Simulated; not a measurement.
# Cu2Ca3Zn2P4, PBE: a self-consistent calculation at fixed positions

Program: an electronic-structure code (development build), plane waves with its own PAW datasets. The cell is a slab in vacuum. It was generated, and needn't be a real material.

## Input

Lengths are in Å, energies in eV and positions fractional. Keys for the starting density, mixing and convergence are left out.

```yaml
crystal:
  lattice:
    - [15.136691, 0.0, 0.0]
    - [0.542926, -3.954458, 0.0]
    - [0.0, 0.0, 20.94472134]
  atoms:
    - { symbol: Cu, position: [0.091047, 0.343308, 0.50950992] }
    - { symbol: Cu, position: [0.843004, 0.955955, 0.52614691] }
    - { symbol: Ca, position: [0.983759, 0.898276, 0.44684653] }
    - { symbol: Zn, position: [0.553685, 0.643575, 0.4238122] }
    - { symbol: Zn, position: [0.434335, 0.246225, 0.45923691] }
    - { symbol: P, position: [0.866165, 0.489388, 0.46728483] }
    - { symbol: P, position: [0.079114, 0.87565, 0.5761878] }
    - { symbol: Ca, position: [0.25799, 0.78316, 0.484603] }
    - { symbol: Ca, position: [0.685801, 0.555229, 0.54787566] }
    - { symbol: P, position: [0.346203, 0.197108, 0.55168391] }
    - { symbol: P, position: [0.584651, 0.173212, 0.48089439] }
kpoints:
  mp_grid: { grid: [2, 5, 1], shift: [0.0, 0.0, 0.0] }
magnetization:
  spin_polarized: false
scf:
  occupations: { method: fermi_dirac }
hamiltonian:
  pseudopotentials: { kind: paw }
  xc: pbe
basis:
  ecutwfc: 420
```

## Result

- Free energy: -28358.6150 eV per cell, -2578.0559 eV per atom (its zero depends on the PAW datasets)
- Energy extrapolated to zero smearing: -28358.4265 eV per cell
- Valence electrons: 112
- k-points at the start of the run: 6
- Spin: not polarised

Electrons near each atom are the smooth valence density's integral over a sphere (radii in Å: Cu 1.40, Ca 1.40, Zn 1.40, P 1.39). The spheres may overlap, only waves up to 11 Å⁻¹ are summed, and the values aren't ionic charges.

| Atom | Electrons |
|---|---|
| Cu 1 | 18.38 |
| Cu 2 | 18.45 |
| Ca 3 | 8.58 |
| Zn 4 | 11.21 |
| Zn 5 | 11.28 |
| P 6 | 4.50 |
| P 7 | 4.12 |
| Ca 8 | 8.45 |
| Ca 9 | 8.40 |
| P 10 | 4.21 |
| P 11 | 4.61 |

Long-wave Fourier components of the smooth valence density, as its integral over the cell times exp(-iG·r), in electrons:

| h k l | d, Å | Re | Im |
|---|---|---|---|
| 0 0 1 | 20.945 | -107 | -3.19 |
| 1 0 0 | 14.996 | 10.1 | 4.58 |
| 1 0 1 | 12.193 | -11.7 | 3.22 |
| 1 0 -1 | 12.193 | -9.79 | -11.4 |
| 0 0 2 | 10.472 | 92.1 | 5.48 |
| 1 0 2 | 8.586 | 15.1 | -10.3 |
| 1 0 -2 | 8.586 | 10.0 | 15.7 |
| 2 0 0 | 7.498 | 13.0 | -0.94 |
| 2 0 1 | 7.059 | -11.0 | -9.34 |
| 2 0 -1 | 7.059 | -11.8 | 10.1 |
| 0 0 3 | 6.982 | -71.9 | -6.18 |
| 1 0 3 | 6.329 | -20.1 | 15.7 |
| 1 0 -3 | 6.329 | -10.0 | -16.7 |
| 2 0 2 | 6.096 | 6.40 | 18.7 |

This state isn't known to be the ground state.
